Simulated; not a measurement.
# Sr4Pd4In2, a composed functional: a self-consistent calculation at fixed positions

Program: an electronic-structure code (development build), plane waves with its own PAW datasets. The cell is strained, with displaced atoms. It was generated, and needn't be a real material.

## Input

Lengths are in Å, energies in eV and positions fractional. Keys for the starting density, mixing and convergence are left out.

```yaml
crystal:
  lattice:
    - [-0.008125, 5.890152, 0.053595]
    - [5.083848, -2.952135, -0.000401]
    - [1.862401, -0.074315, -8.006902]
  atoms:
    - { symbol: Sr, position: [0.489846, 0.709764, 0.650533] }
    - { symbol: Sr, position: [0.792247, 0.301461, 0.849967] }
    - { symbol: Sr, position: [0.505624, 0.296802, 0.350449] }
    - { symbol: Sr, position: [0.224477, 0.719875, 0.148477] }
    - { symbol: Pd, position: [0.268594, 0.264604, 0.994862] }
    - { symbol: Pd, position: [0.000334, 0.732357, 0.501692] }
    - { symbol: Pd, position: [0.735358, 0.743514, 0.008682] }
    - { symbol: Pd, position: [0.986493, 0.262626, 0.497283] }
    - { symbol: In, position: [0.126874, 0.990308, 0.75054] }
    - { symbol: In, position: [0.857494, 0.9972, 0.246115] }
kpoints:
  mp_grid: { grid: [4, 4, 3], shift: [0.5, 0.5, 0.0] }
magnetization:
  spin_polarized: false
scf:
  occupations: { method: fermi_dirac, width: 0.0124 }
  lower_state_search: "off"
hamiltonian:
  pseudopotentials: { kind: paw }
  xc: { exchange: { rpw86: 0.43, b88: 0.57 }, correlation: lyp }
basis:
  ecutwfc: 420
```

## Result

- Free energy: -53524.5895 eV per cell, -5352.4589 eV per atom (its zero depends on the PAW datasets)
- Energy extrapolated to zero smearing: -53524.5885 eV per cell
- Valence electrons: 138
- k-points at the start of the run: 24
- Spin: not polarised

Electrons near each atom are the smooth valence density's integral over a sphere (radii in Å: Sr 1.40, Pd 1.40, In 1.40). The spheres may overlap, only waves up to 11 Å⁻¹ are summed, and the values aren't ionic charges.

| Atom | Electrons |
|---|---|
| Sr 1 | 8.10 |
| Sr 2 | 8.11 |
| Sr 3 | 8.11 |
| Sr 4 | 8.11 |
| Pd 5 | 17.36 |
| Pd 6 | 17.38 |
| Pd 7 | 17.40 |
| Pd 8 | 17.37 |
| In 9 | 11.69 |
| In 10 | 11.71 |

Long-wave Fourier components of the smooth valence density, as its integral over the cell times exp(-iG·r), in electrons:

| h k l | d, Å | Re | Im |
|---|---|---|---|
| 0 0 1 | 8.015 | 0.36 | -0.40 |
| 1 0 0 | 5.066 | 30.1 | 1.63 |
| 1 -1 0 | 5.059 | 28.9 | 0.33 |
| 0 1 0 | 4.954 | 8.38 | 1.14 |
| 0 1 1 | 4.706 | 1.71 | -0.27 |
| 1 -1 -1 | 4.551 | 18.6 | 1.07 |
| 1 0 1 | 4.484 | -16.7 | 0.14 |
| 1 0 -1 | 4.105 | -28.5 | -2.17 |
| 1 -1 1 | 4.050 | 28.9 | -0.02 |
| 0 0 2 | 4.008 | 29.8 | -0.86 |
| 0 1 -1 | 3.850 | 0.75 | 0.70 |
| 0 1 2 | 3.520 | 3.49 | -2.03 |
| 1 -1 -2 | 3.359 | 3.50 | 0.55 |
| 1 0 2 | 3.304 | 6.49 | 0.93 |

This state isn't known to be the ground state.
